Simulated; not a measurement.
# Ag2, PBE: a self-consistent calculation at fixed positions

Program: an electronic-structure code (development build), plane waves with its own PAW datasets. The cell is a known structure type with other elements put in, at an estimated volume. It was generated, and needn't be a real material.

## Input

Lengths are in Å, energies in eV and positions fractional. Keys for the starting density, mixing and convergence are left out.

```yaml
crystal:
  lattice:
    - [3.842514, 0.0, 0.0]
    - [-1.921257, 3.327715, 0.0]
    - [0.0, 0.0, 10.0139]
  atoms:
    - { symbol: Ag, position: [0.33333, 0.66667, 0.25] }
    - { symbol: Ag, position: [0.66666, 0.33333, 0.75] }
kpoints:
  mp_grid: { grid: [5, 5, 2], shift: [0.0, 0.0, 0.0] }
magnetization:
  spin_polarized: false
scf:
  occupations: { method: fermi_dirac }
  lower_state_search: "off"
hamiltonian:
  pseudopotentials: { kind: paw }
  xc: pbe
basis:
  ecutwfc: 420
```

## Result

- Free energy: -15177.7898 eV per cell, -7588.8949 eV per atom (its zero depends on the PAW datasets)
- Energy extrapolated to zero smearing: -15177.7638 eV per cell
- Valence electrons: 38
- k-points at the start of the run: 10
- Spin: not polarised

Electrons near each atom are the smooth valence density's integral over a sphere (radii in Å: Ag 1.40). The spheres may overlap, only waves up to 11 Å⁻¹ are summed, and the values aren't ionic charges.

| Atom | Electrons |
|---|---|
| Ag 1 | 17.74 |
| Ag 2 | 17.74 |

Long-wave Fourier components of the smooth valence density, as its integral over the cell times exp(-iG·r), in electrons:

| h k l | d, Å | Re | Im |
|---|---|---|---|
| 0 0 2 | 5.007 | -32.4 | 0.00 |
| 0 1 0 | 3.328 | -13.5 | 0.00 |
| 1 0 0 | 3.328 | -13.5 | 0.00 |
| 1 -1 0 | 3.328 | -13.5 | 0.00 |
| 0 1 1 | 3.158 | 22.7 | 0.00 |
| 0 1 -1 | 3.158 | -22.7 | 0.00 |
| 1 0 1 | 3.158 | -22.7 | 0.00 |
| 1 0 -1 | 3.158 | 22.7 | 0.00 |
| 1 -1 1 | 3.158 | 22.7 | 0.00 |
| 1 -1 -1 | 3.158 | -22.7 | 0.00 |
| 0 1 2 | 2.771 | 11.9 | 0.00 |
| 0 1 -2 | 2.771 | 11.9 | 0.00 |
| 1 0 2 | 2.771 | 11.9 | 0.00 |
| 1 0 -2 | 2.771 | 11.9 | 0.00 |

This state isn't known to be the ground state.
